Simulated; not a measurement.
# In2Mg4, PBE: a self-consistent calculation at fixed positions

Program: an electronic-structure code (development build), plane waves with its own PAW datasets. The cell is a slab in vacuum. It was generated, and needn't be a real material.

## Input

Lengths are in Å, energies in eV and positions fractional. Keys for the starting density, mixing and convergence are left out.

```yaml
crystal:
  lattice:
    - [4.706699, 0.0, 0.0]
    - [2.371731, 4.069007, 0.0]
    - [0.0, 0.0, 19.377721]
  atoms:
    - { symbol: In, position: [0.280288, 0.2589, 0.182177] }
    - { symbol: In, position: [0.618809, 0.644303, 0.360949] }
    - { symbol: Mg, position: [0.251674, 0.345243, 0.010947] }
    - { symbol: Mg, position: [0.586443, 0.59679, 0.232864] }
    - { symbol: Mg, position: [0.985883, 0.003975, 0.13017] }
    - { symbol: Mg, position: [0.246066, 0.343921, 0.330653] }
kpoints:
  mp_grid: { grid: [5, 5, 1], shift: [0.0, 0.0, 0.0] }
magnetization:
  spin_polarized: false
scf:
  occupations: { method: fermi_dirac }
  lower_state_search: "off"
hamiltonian:
  pseudopotentials: { kind: paw }
  xc: pbe
basis:
  ecutwfc: 420
```

## Result

- Free energy: -18887.4276 eV per cell, -3147.9046 eV per atom (its zero depends on the PAW datasets)
- Energy extrapolated to zero smearing: -18887.3564 eV per cell
- Valence electrons: 66
- k-points at the start of the run: 13
- Spin: not polarised

Electrons near each atom are the smooth valence density's integral over a sphere (radii in Å: In 1.40, Mg 1.40). The spheres may overlap, only waves up to 11 Å⁻¹ are summed, and the values aren't ionic charges.

| Atom | Electrons |
|---|---|
| In 1 | 11.63 |
| In 2 | 11.54 |
| Mg 3 | 8.65 |
| Mg 4 | 9.06 |
| Mg 5 | 8.92 |
| Mg 6 | 8.99 |

Long-wave Fourier components of the smooth valence density, as the integral over the cell of the density times exp(-iG·r), in electrons:

| h k l | d, Å | Re | Im |
|---|---|---|---|
| 0 0 1 | 19.378 | 9.91 | -47.8 |
| 0 0 2 | 9.689 | -15.8 | -1.97 |
| 0 0 3 | 6.459 | 6.90 | -0.92 |
| 0 0 4 | 4.844 | -7.32 | 1.32 |
| 1 1 0 | 4.082 | -11.9 | -5.09 |
| 0 1 0 | 4.069 | -13.8 | -10.8 |
| 1 0 0 | 4.066 | -7.40 | -13.9 |
| 1 1 1 | 3.995 | -8.55 | 14.9 |
| 1 1 -1 | 3.995 | 7.16 | 2.64 |
| 0 1 1 | 3.982 | 1.12 | -1.71 |
| 0 1 -1 | 3.982 | 10.6 | -21.2 |
| 1 0 1 | 3.980 | 1.66 | -3.25 |
| 1 0 -1 | 3.980 | 14.4 | -18.5 |
| 0 0 5 | 3.876 | 13.1 | 16.9 |

This state isn't known to be the ground state.
